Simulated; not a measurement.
# Cu4Sr2O6, PBE: a self-consistent calculation at fixed positions

Program: an electronic-structure code (development build), plane waves with its own PAW datasets. The cell matches entry 1532418 of the Crystallography Open Database, at 1.046 times its volume per atom.

## Input

Lengths are in Å, energies in eV and positions fractional. Keys for the starting density, mixing and convergence are left out.

```yaml
crystal:
  lattice:
    - [10.780769, 0.0, 0.0]
    - [0.0, 3.941364, 0.0]
    - [0.0, 0.0, 3.3282]
  atoms:
    - { symbol: Cu, position: [0.072, 0.75, 0.72] }
    - { symbol: Cu, position: [0.428, 0.75, 0.72] }
    - { symbol: Cu, position: [0.572, 0.25, 0.28] }
    - { symbol: Cu, position: [0.928, 0.25, 0.28] }
    - { symbol: Sr, position: [0.25, 0.25, 0.245] }
    - { symbol: Sr, position: [0.75, 0.75, 0.755] }
    - { symbol: O, position: [0.064, 0.25, 0.753] }
    - { symbol: O, position: [0.436, 0.25, 0.753] }
    - { symbol: O, position: [0.564, 0.75, 0.247] }
    - { symbol: O, position: [0.936, 0.75, 0.247] }
    - { symbol: O, position: [0.25, 0.75, 0.387] }
    - { symbol: O, position: [0.75, 0.25, 0.613] }
kpoints:
  mp_grid: { grid: [2, 5, 5], shift: [0.0, 0.0, 0.0] }
magnetization:
  spin_polarized: false
scf:
  occupations: { method: fermi_dirac }
  lower_state_search: "off"
hamiltonian:
  pseudopotentials: { kind: paw }
  xc: pbe
basis:
  ecutwfc: 420
```

## Result

- Free energy: -36989.0474 eV per cell, -3082.4206 eV per atom (its zero depends on the PAW datasets)
- Energy extrapolated to zero smearing: -36988.8878 eV per cell
- Valence electrons: 132
- k-points at the start of the run: 18
- Spin: not polarised

Electrons near each atom are the smooth valence density's integral over a sphere (radii in Å: Cu 1.40, Sr 1.40, O 0.95). The spheres may overlap, only waves up to 11 Å⁻¹ are summed, and the values aren't ionic charges.

| Atom | Electrons |
|---|---|
| Cu 1 | 18.66 |
| Cu 2 | 18.66 |
| Cu 3 | 18.66 |
| Cu 4 | 18.66 |
| Sr 5 | 8.65 |
| Sr 6 | 8.65 |
| O 7 | 5.63 |
| O 8 | 5.63 |
| O 9 | 5.63 |
| O 10 | 5.63 |
| O 11 | 5.72 |
| O 12 | 5.72 |

Long-wave Fourier components of the smooth valence density, as its integral over the cell times exp(-iG·r), in electrons:

| h k l | d, Å | Re | Im |
|---|---|---|---|
| 2 0 0 | 5.390 | 31.6 | 0.00 |
| 1 1 0 | 3.702 | 18.0 | 0.00 |
| 1 -1 0 | 3.702 | -18.0 | 0.00 |
| 0 0 1 | 3.328 | -17.9 | 0.00 |
| 1 0 1 | 3.180 | 16.5 | 0.00 |
| 1 0 -1 | 3.180 | -16.5 | 0.00 |
| 2 0 1 | 2.832 | -0.03 | 0.00 |
| 2 0 -1 | 2.832 | -0.03 | 0.00 |
| 4 0 0 | 2.695 | 2.92 | 0.00 |
| 3 1 0 | 2.655 | 37.8 | 0.00 |
| 3 -1 0 | 2.655 | -37.8 | 0.00 |
| 0 1 1 | 2.543 | -39.0 | 0.00 |
| 0 1 -1 | 2.543 | 39.0 | 0.00 |
| 1 1 1 | 2.475 | -10.6 | 0.00 |

This state isn't known to be the ground state.
